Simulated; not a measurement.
# Cs2Gd2Zn2Se6, PBE: a self-consistent calculation at fixed positions

Program: an electronic-structure code (development build), plane waves with its own PAW datasets. The cell matches entry 4320317 of the Crystallography Open Database, at 1.029 times its volume per atom.

## Input

Lengths are in Å, energies in eV and positions fractional. Keys for the starting density, mixing and convergence are left out.

```yaml
crystal:
  lattice:
    - [4.208132, 0.0, 0.0]
    - [2.104066, -7.957634, 0.0]
    - [0.0, 0.0, -11.113834]
  atoms:
    - { symbol: Cs, position: [0.74062, 0.51876, 0.75] }
    - { symbol: Cs, position: [0.25938, 0.48124, 0.25] }
    - { symbol: Gd, position: [0.0, 0.0, 0.0] }
    - { symbol: Gd, position: [0.0, 0.0, 0.5] }
    - { symbol: Zn, position: [0.4595, 0.081, 0.75] }
    - { symbol: Zn, position: [0.5405, 0.919, 0.25] }
    - { symbol: Se, position: [0.38022, 0.23956, 0.93982] }
    - { symbol: Se, position: [0.61978, 0.76044, 0.43982] }
    - { symbol: Se, position: [0.61978, 0.76044, 0.06018] }
    - { symbol: Se, position: [0.38022, 0.23956, 0.56018] }
    - { symbol: Se, position: [0.05448, 0.89104, 0.75] }
    - { symbol: Se, position: [0.94552, 0.10896, 0.25] }
kpoints:
  mp_grid: { grid: [5, 3, 2], shift: [0.0, 0.0, 0.5] }
magnetization:
  spin_polarized: false
scf:
  occupations: { method: fermi_dirac }
  lower_state_search: "off"
hamiltonian:
  pseudopotentials: { kind: paw }
  xc: pbe
basis:
  ecutwfc: 420
```

## Result

- Free energy: -69460.9523 eV per cell, -5788.4127 eV per atom (its zero depends on the PAW datasets)
- Energy extrapolated to zero smearing: -69460.0950 eV per cell
- Valence electrons: 174
- k-points at the start of the run: 8
- Spin: not polarised

Electrons near each atom are the smooth valence density's integral over a sphere (radii in Å: Cs 1.40, Gd 1.40, Zn 1.40, Se 1.40). The spheres may overlap, only waves up to 11 Å⁻¹ are summed, and the values aren't ionic charges.

| Atom | Electrons |
|---|---|
| Cs 1 | 6.71 |
| Cs 2 | 6.71 |
| Gd 3 | 15.77 |
| Gd 4 | 15.77 |
| Zn 5 | 11.29 |
| Zn 6 | 11.29 |
| Se 7 | 15.06 |
| Se 8 | 15.06 |
| Se 9 | 15.06 |
| Se 10 | 15.06 |
| Se 11 | 15.10 |
| Se 12 | 15.10 |

Long-wave Fourier components of the smooth valence density, as its integral over the cell times exp(-iG·r), in electrons:

| h k l | d, Å | Re | Im |
|---|---|---|---|
| 0 1 0 | 7.958 | 64.7 | 0.00 |
| 0 1 1 | 6.470 | 12.1 | 0.00 |
| 0 1 -1 | 6.470 | -12.1 | 0.00 |
| 0 0 2 | 5.557 | 9.15 | 0.00 |
| 0 1 2 | 4.556 | 2.36 | 0.00 |
| 0 1 -2 | 4.556 | 2.36 | 0.00 |
| 1 0 0 | 4.068 | -6.68 | 0.00 |
| 1 1 0 | 4.068 | -6.68 | 0.00 |
| 0 2 0 | 3.979 | -0.89 | 0.00 |
| 1 0 1 | 3.820 | 16.9 | 0.00 |
| 1 0 -1 | 3.820 | -16.9 | 0.00 |
| 1 1 1 | 3.820 | -16.9 | 0.00 |
| 1 1 -1 | 3.820 | 16.9 | 0.00 |
| 0 2 1 | 3.746 | -4.02 | 0.00 |

This state isn't known to be the ground state.
